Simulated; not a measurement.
# Ca2Mo2I2, PBE: a self-consistent calculation at fixed positions

Program: an electronic-structure code (development build), plane waves with its own PAW datasets. The cell is a known structure type with other elements put in, at an estimated volume. It was generated, and needn't be a real material.

## Input

Lengths are in Å, energies in eV and positions fractional. Keys for the starting density, mixing and convergence are left out.

```yaml
crystal:
  lattice:
    - [4.228182, 0.0, 0.0]
    - [0.0, 4.228182, 0.0]
    - [0.0, 0.0, 9.286213]
  atoms:
    - { symbol: Ca, position: [0.0, 0.5, 0.16] }
    - { symbol: Ca, position: [0.5, 0.0, 0.84] }
    - { symbol: Mo, position: [0.0, 0.0, 0.0] }
    - { symbol: Mo, position: [0.5, 0.5, 0.0] }
    - { symbol: I, position: [0.0, 0.5, 0.675] }
    - { symbol: I, position: [0.5, 0.0, 0.325] }
kpoints:
  mp_grid: { grid: [4, 4, 2], shift: [0.5, 0.5, 0.0] }
magnetization:
  spin_polarized: false
scf:
  occupations: { method: fermi_dirac }
  lower_state_search: "off"
hamiltonian:
  pseudopotentials: { kind: paw }
  xc: pbe
basis:
  ecutwfc: 420
```

## Result

- Free energy: -28564.9459 eV per cell, -4760.8243 eV per atom (its zero depends on the PAW datasets)
- Energy extrapolated to zero smearing: -28564.8094 eV per cell
- Valence electrons: 82
- k-points at the start of the run: 6
- Spin: not polarised

Electrons near each atom are the smooth valence density's integral over a sphere (radii in Å: Ca 1.40, Mo 1.40, I 1.40). The spheres may overlap, only waves up to 11 Å⁻¹ are summed, and the values aren't ionic charges.

| Atom | Electrons |
|---|---|
| Ca 1 | 9.03 |
| Ca 2 | 9.03 |
| Mo 3 | 12.78 |
| Mo 4 | 12.78 |
| I 5 | 15.05 |
| I 6 | 15.05 |

Long-wave Fourier components of the smooth valence density, as its integral over the cell times exp(-iG·r), in electrons:

| h k l | d, Å | Re | Im |
|---|---|---|---|
| 0 0 1 | 9.286 | 21.6 | 0.00 |
| 0 0 2 | 4.643 | -0.41 | 0.00 |
| 0 1 1 | 3.848 | 0.00 | -10.3 |
| 0 1 -1 | 3.848 | 0.00 | 10.3 |
| 1 0 1 | 3.848 | 0.00 | 10.3 |
| 1 0 -1 | 3.848 | 0.00 | -10.3 |
| 0 1 2 | 3.126 | 0.00 | 27.6 |
| 0 1 -2 | 3.126 | 0.00 | -27.6 |
| 1 0 2 | 3.126 | 0.00 | -27.6 |
| 1 0 -2 | 3.126 | 0.00 | 27.6 |
| 0 0 3 | 3.095 | 25.1 | 0.00 |
| 1 1 0 | 2.990 | -16.0 | 0.00 |
| 1 -1 0 | 2.990 | -16.0 | 0.00 |
| 1 1 1 | 2.846 | 17.5 | 0.00 |

This state isn't known to be the ground state.
